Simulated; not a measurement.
# SiF4, r2SCAN: a self-consistent calculation at fixed positions

Program: an electronic-structure code (development build), plane waves with its own PAW datasets. The system is an isolated atom, molecule or cluster in a periodic box.

## Input

Lengths are in Å, energies in eV and positions fractional. Keys for the starting density, mixing and convergence are left out.

```yaml
crystal:
  lattice:
    - [10.864796, 0.0, 0.0]
    - [0.0, 11.382895, 0.0]
    - [0.0, 0.0, 11.280573]
  atoms:
    - { symbol: Si, position: [0.501503421, 0.506569289, 0.493249115] }
    - { symbol: F, position: [0.584594119, 0.383181938, 0.536320557] }
    - { symbol: F, position: [0.426626998, 0.547288873, 0.613342347] }
    - { symbol: F, position: [0.401454393, 0.470107201, 0.386657653] }
    - { symbol: F, position: [0.598545607, 0.616818062, 0.447529231] }
kpoints:
  mp_grid: { grid: [1, 1, 1], shift: [0.0, 0.0, 0.0] }
magnetization:
  spin_polarized: false
scf:
  occupations: { method: gaussian, width: 0.0202 }
  lower_state_search: "off"
hamiltonian:
  pseudopotentials: { kind: paw }
  xc: r2scan
basis:
  ecutwfc: 500
```

## Result

- Free energy: -3881.8655 eV per cell, -776.3731 eV per atom (its zero depends on the PAW datasets)
- Energy extrapolated to zero smearing: -3881.8655 eV per cell
- Valence electrons: 32
- k-points at the start of the run: 1
- Spin: not polarised

Electrons near each atom are the smooth valence density's integral over a sphere (radii in Å: Si 1.40, F 0.96). The spheres may overlap, only waves up to 11 Å⁻¹ are summed, and the values aren't ionic charges.

| Atom | Electrons |
|---|---|
| Si 1 | 5.92 |
| F 2 | 6.72 |
| F 3 | 6.77 |
| F 4 | 6.75 |
| F 5 | 6.72 |

Long-wave Fourier components of the smooth valence density, as its integral over the cell times exp(-iG·r), in electrons:

| h k l | d, Å | Re | Im |
|---|---|---|---|
| 0 1 0 | 11.383 | -27.0 | 0.85 |
| 0 0 1 | 11.281 | -27.1 | -0.80 |
| 1 0 0 | 10.865 | -26.7 | 0.48 |
| 0 1 1 | 8.012 | 23.0 | 0.20 |
| 0 1 -1 | 8.012 | 22.2 | -1.24 |
| 1 1 0 | 7.859 | 22.4 | 0.63 |
| 1 -1 0 | 7.859 | 22.8 | 1.90 |
| 1 0 1 | 7.825 | 22.5 | -1.68 |
| 1 0 -1 | 7.825 | 22.8 | -2.09 |
| 1 1 1 | 6.449 | -18.8 | 2.76 |
| 1 1 -1 | 6.449 | -18.8 | -1.75 |
| 1 -1 1 | 6.449 | -18.5 | -2.78 |
| 1 -1 -1 | 6.449 | -19.6 | 2.46 |
| 0 2 0 | 5.691 | 15.2 | -1.45 |

This state isn't known to be the ground state.
